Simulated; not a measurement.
# Mo2Rb4O8, r2SCAN: a self-consistent calculation at fixed positions

Program: an electronic-structure code (development build), plane waves with its own PAW datasets. The cell is strained, with displaced atoms. It was generated, and needn't be a real material.

## Input

Lengths are in Å, energies in eV and positions fractional. Keys for the starting density, mixing and convergence are left out.

```yaml
crystal:
  lattice:
    - [-0.097975, 6.517348, -0.091126]
    - [6.546952, -3.359117, 0.077476]
    - [3.404454, 0.049861, -7.005859]
  atoms:
    - { symbol: Mo, position: [0.185991, 0.341552, 0.786528] }
    - { symbol: Mo, position: [0.820855, 0.649105, 0.203874] }
    - { symbol: Rb, position: [0.518856, 0.058095, 0.761555] }
    - { symbol: Rb, position: [0.472365, 0.949881, 0.242704] }
    - { symbol: O, position: [0.318931, 0.651097, 0.641446] }
    - { symbol: O, position: [0.679276, 0.318841, 0.410583] }
    - { symbol: O, position: [0.110337, 0.169733, 0.648559] }
    - { symbol: O, position: [0.942506, 0.828246, 0.3708] }
    - { symbol: Rb, position: [0.857585, 0.681926, 0.744139] }
    - { symbol: Rb, position: [0.123806, 0.297685, 0.277495] }
    - { symbol: O, position: [0.363961, 0.253819, 0.942376] }
    - { symbol: O, position: [0.101496, 0.732987, 0.063547] }
    - { symbol: O, position: [0.58845, 0.71907, 0.103054] }
    - { symbol: O, position: [0.869202, 0.235435, 0.942525] }
kpoints:
  mp_grid: { grid: [3, 3, 3], shift: [0.5, 0.0, 0.0] }
magnetization:
  spin_polarized: false
scf:
  occupations: { method: methfessel_paxton, width: 0.1882 }
  lower_state_search: "off"
hamiltonian:
  pseudopotentials: { kind: paw }
  xc: r2scan
basis:
  ecutwfc: 500
```

## Result

- Free energy: -27601.9334 eV per cell, -1971.5667 eV per atom (its zero depends on the PAW datasets)
- Energy extrapolated to zero smearing: -27601.9334 eV per cell
- Valence electrons: 112
- k-points at the start of the run: 14
- Spin: not polarised

Electrons near each atom are the smooth valence density's integral over a sphere (radii in Å: Mo 1.40, Rb 1.40, O 0.95). The spheres may overlap, only waves up to 11 Å⁻¹ are summed, and the values aren't ionic charges.

| Atom | Electrons |
|---|---|
| Mo 1 | 13.36 |
| Mo 2 | 12.90 |
| Rb 3 | 7.51 |
| Rb 4 | 7.49 |
| O 5 | 5.64 |
| O 6 | 5.52 |
| O 7 | 5.64 |
| O 8 | 5.50 |
| Rb 9 | 7.48 |
| Rb 10 | 7.48 |
| O 11 | 5.65 |
| O 12 | 5.66 |
| O 13 | 5.59 |
| O 14 | 5.56 |

Long-wave Fourier components of the smooth valence density, as its integral over the cell times exp(-iG·r), in electrons:

| h k l | d, Å | Re | Im |
|---|---|---|---|
| 0 0 1 | 7.020 | 10.3 | 0.46 |
| 0 1 1 | 5.935 | 18.2 | 0.64 |
| 0 1 0 | 5.855 | -6.14 | -1.75 |
| 1 -1 0 | 5.791 | 8.00 | -1.82 |
| 1 0 0 | 5.598 | 9.50 | -2.15 |
| 1 0 1 | 4.974 | 17.0 | -0.61 |
| 1 -1 -1 | 4.950 | 13.5 | -0.81 |
| 1 -1 1 | 4.103 | -12.4 | 1.76 |
| 1 0 -1 | 3.953 | -18.8 | 0.44 |
| 0 1 2 | 3.830 | 25.6 | -0.44 |
| 0 1 -1 | 3.765 | -19.8 | 1.35 |
| 1 -2 -1 | 3.627 | -10.6 | 1.17 |
| 1 1 1 | 3.540 | -15.6 | -0.88 |
| 0 0 2 | 3.510 | -22.9 | -1.04 |

This state isn't known to be the ground state.
